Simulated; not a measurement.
# Cr2Se2Ge2, a composed functional: a self-consistent calculation at fixed positions

Program: an electronic-structure code (development build), plane waves with its own PAW datasets. The cell is a known structure type with other elements put in, at an estimated volume. It was generated, and needn't be a real material.

## Input

Lengths are in Å, energies in eV and positions fractional. Keys for the starting density, mixing and convergence are left out.

```yaml
crystal:
  lattice:
    - [3.567153, 0.0, 0.0]
    - [0.0, 3.567153, 0.0]
    - [0.0, 0.0, 7.961123]
  atoms:
    - { symbol: Cr, position: [0.0, 0.5, 0.263], spin: 3.0 }
    - { symbol: Cr, position: [0.5, 0.0, 0.737], spin: -3.0 }
    - { symbol: Se, position: [0.0, 0.5, 0.62] }
    - { symbol: Se, position: [0.5, 0.0, 0.38] }
    - { symbol: Ge, position: [0.0, 0.0, 0.0] }
    - { symbol: Ge, position: [0.5, 0.5, 0.0] }
kpoints:
  mp_grid: { grid: [5, 5, 3], shift: [0, 0, 0] }
magnetization:
  spin_polarized: true
scf:
  occupations: { method: gaussian, width: 0.0544 }
hamiltonian:
  pseudopotentials: { kind: paw }
  xc: { preset: r2scan0, exx: 0.24 }
basis:
  ecutwfc: 500
```

## Result

- Free energy: -26321.4296 eV per cell, -4386.9049 eV per atom (its zero depends on the PAW datasets)
- Energy extrapolated to zero smearing: -26321.4288 eV per cell
- Valence electrons: 88
- k-points at the start of the run: 12
- Spin: collinear
- Total spin moment of the cell: about -0.1 μB

Electrons near each atom are the smooth valence density's integral over a sphere (radii in Å: Cr 1.40, Se 1.40, Ge 1.40). The spheres may overlap, only waves up to 11 Å⁻¹ are summed, and the values aren't ionic charges. The spin moments are the program's own, from other spheres that don't overlap.

| Atom | Electrons | Spin moment, μB |
|---|---|---|
| Cr 1 | 13.06 | 3.49 |
| Cr 2 | 13.06 | -3.50 |
| Se 3 | 15.12 | 0.19 |
| Se 4 | 15.12 | -0.19 |
| Ge 5 | 13.21 | -0.01 |
| Ge 6 | 13.21 | -0.01 |

Long-wave Fourier components of the smooth valence density, as its integral over the cell times exp(-iG·r), in electrons:

| h k l | d, Å | Re | Im |
|---|---|---|---|
| 0 0 1 | 7.961 | 2.20 | 0.00 |
| 0 0 2 | 3.981 | 2.27 | 0.00 |
| 0 1 1 | 3.255 | 0.00 | 3.95 |
| 0 1 -1 | 3.255 | 0.00 | -3.95 |
| 1 0 1 | 3.255 | 0.00 | -3.95 |
| 1 0 -1 | 3.255 | 0.00 | 3.95 |
| 0 1 2 | 2.656 | 0.00 | 17.2 |
| 0 1 -2 | 2.656 | 0.00 | -17.2 |
| 1 0 2 | 2.656 | 0.00 | -17.2 |
| 1 0 -2 | 2.656 | 0.00 | 17.2 |
| 0 0 3 | 2.654 | 34.8 | 0.00 |
| 1 1 0 | 2.522 | -18.5 | 0.00 |
| 1 -1 0 | 2.522 | -18.5 | 0.00 |
| 1 1 1 | 2.405 | 31.5 | 0.00 |

This state isn't known to be the ground state.
